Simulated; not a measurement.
# S4Tl3TaSe, PBE: a self-consistent calculation at fixed positions

Program: an electronic-structure code (development build), plane waves with its own PAW datasets. The cell is a crystal's, with a point defect. It was generated, and needn't be a real material.

## Input

Lengths are in Å, energies in eV and positions fractional. Keys for the starting density, mixing and convergence are left out.

```yaml
crystal:
  lattice:
    - [-4.221871, 3.992925, 4.22229]
    - [4.105178, -3.827068, 3.93974]
    - [4.016949, 3.622146, -4.056433]
  atoms:
    - { symbol: S, position: [0.361956, 0.362742, 0.33831] }
    - { symbol: S, position: [0.642437, 0.985558, 0.02677] }
    - { symbol: S, position: [0.0247, 0.982753, 0.636192] }
    - { symbol: S, position: [0.014634, 0.628644, 0.028604] }
    - { symbol: Tl, position: [0.033141, 0.521147, 0.484047] }
    - { symbol: Tl, position: [0.520988, 0.999428, 0.517203] }
    - { symbol: Tl, position: [0.502192, 0.506473, 0.020769] }
    - { symbol: Ta, position: [0.966087, 0.976173, 0.015923] }
    - { symbol: Se, position: [0.88077, 0.38379, 0.089329] }
kpoints:
  mp_grid: { grid: [3, 3, 4], shift: [0.5, 0.0, 0.5] }
magnetization:
  spin_polarized: false
scf:
  occupations: { method: methfessel_paxton, width: 0.2129 }
  lower_state_search: "off"
hamiltonian:
  pseudopotentials: { kind: paw }
  xc: pbe
basis:
  ecutwfc: 420
```

## Result

- Free energy: -53339.6610 eV per cell, -5926.6290 eV per atom (its zero depends on the PAW datasets)
- Energy extrapolated to zero smearing: -53339.6642 eV per cell
- Valence electrons: 92
- k-points at the start of the run: 18
- Spin: not polarised

Electrons near each atom are the smooth valence density's integral over a sphere (radii in Å: S 1.32, Tl 1.40, Ta 1.40, Se 1.40). The spheres may overlap, only waves up to 11 Å⁻¹ are summed, and the values aren't ionic charges.

| Atom | Electrons |
|---|---|
| S 1 | 5.16 |
| S 2 | 5.35 |
| S 3 | 5.08 |
| S 4 | 5.82 |
| Tl 5 | 11.52 |
| Tl 6 | 11.15 |
| Tl 7 | 11.17 |
| Ta 8 | 10.86 |
| Se 9 | 16.02 |

Long-wave Fourier components of the smooth valence density, as its integral over the cell times exp(-iG·r), in electrons:

| h k l | d, Å | Re | Im |
|---|---|---|---|
| 1 0 -1 | 5.830 | 5.64 | 18.3 |
| 1 -1 0 | 5.695 | -10.9 | 2.57 |
| 1 0 0 | 5.678 | 13.1 | 9.93 |
| 0 1 0 | 5.675 | -7.61 | -5.33 |
| 0 1 -1 | 5.450 | -1.82 | -16.1 |
| 0 0 1 | 5.410 | 15.1 | -11.7 |
| 1 1 -1 | 4.077 | 27.7 | -11.5 |
| 1 -1 -1 | 4.056 | 14.0 | -4.91 |
| 1 -1 1 | 3.801 | 14.7 | 4.91 |
| 2 0 -1 | 3.396 | -8.09 | 12.8 |
| 2 -1 -1 | 3.393 | -6.59 | -18.6 |
| 2 -1 0 | 3.285 | -11.6 | -14.1 |
| 1 -2 0 | 3.283 | 7.81 | -0.17 |
| 1 1 0 | 3.274 | -2.99 | 1.63 |

This state isn't known to be the ground state.
